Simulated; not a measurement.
# PbS, revPBE: a self-consistent calculation at fixed positions

Program: an electronic-structure code (development build), plane waves with its own PAW datasets. The cell matches entry 5000087 of the Crystallography Open Database, at 0.962 times its volume per atom.

## Input

Lengths are in Å, energies in eV and positions fractional. Keys for the starting density, mixing and convergence are left out.

```yaml
crystal:
  lattice:
    - [0.0, 2.92337588, 2.92337588]
    - [2.92337588, 0.0, 2.92337588]
    - [2.92337588, 2.92337588, 0.0]
  atoms:
    - { symbol: Pb, position: [0.0, 0.0, 0.0] }
    - { symbol: S, position: [0.5, 0.5, 0.5] }
kpoints:
  mp_grid: { grid: [5, 5, 5], shift: [0.0, 0.0, 0.0] }
magnetization:
  spin_polarized: false
scf:
  occupations: { method: fermi_dirac }
  lower_state_search: "off"
hamiltonian:
  pseudopotentials: { kind: paw }
  xc: revpbe
basis:
  ecutwfc: 420
```

## Result

- Free energy: -12822.8418 eV per cell, -6411.4209 eV per atom (its zero depends on the PAW datasets)
- Energy extrapolated to zero smearing: -12822.8416 eV per cell
- Valence electrons: 20
- k-points at the start of the run: 10
- Spin: not polarised

Electrons near each atom are the smooth valence density's integral over a sphere (radii in Å: Pb 1.40, S 1.32). The spheres may overlap, only waves up to 11 Å⁻¹ are summed, and the values aren't ionic charges.

| Atom | Electrons |
|---|---|
| Pb 1 | 11.89 |
| S 2 | 5.30 |

Long-wave Fourier components of the smooth valence density, as its integral over the cell times exp(-iG·r), in electrons:

| h k l | d, Å | Re | Im |
|---|---|---|---|
| 0 1 0 | 3.376 | 5.13 | 0.00 |
| 1 0 0 | 3.376 | 5.13 | 0.00 |
| 0 0 1 | 3.376 | 5.13 | 0.00 |
| 1 1 1 | 3.376 | 5.13 | 0.00 |
| 0 1 1 | 2.923 | 9.82 | 0.00 |
| 1 0 1 | 2.923 | 9.82 | 0.00 |
| 1 1 0 | 2.923 | 9.82 | 0.00 |
| 0 1 -1 | 2.067 | 5.45 | 0.00 |
| 1 0 -1 | 2.067 | 5.45 | 0.00 |
| 1 1 2 | 2.067 | 5.45 | 0.00 |
| 1 2 1 | 2.067 | 5.45 | 0.00 |
| 1 -1 0 | 2.067 | 5.45 | 0.00 |
| 2 1 1 | 2.067 | 5.45 | 0.00 |
| 0 2 1 | 1.763 | 3.04 | 0.00 |

This state isn't known to be the ground state.
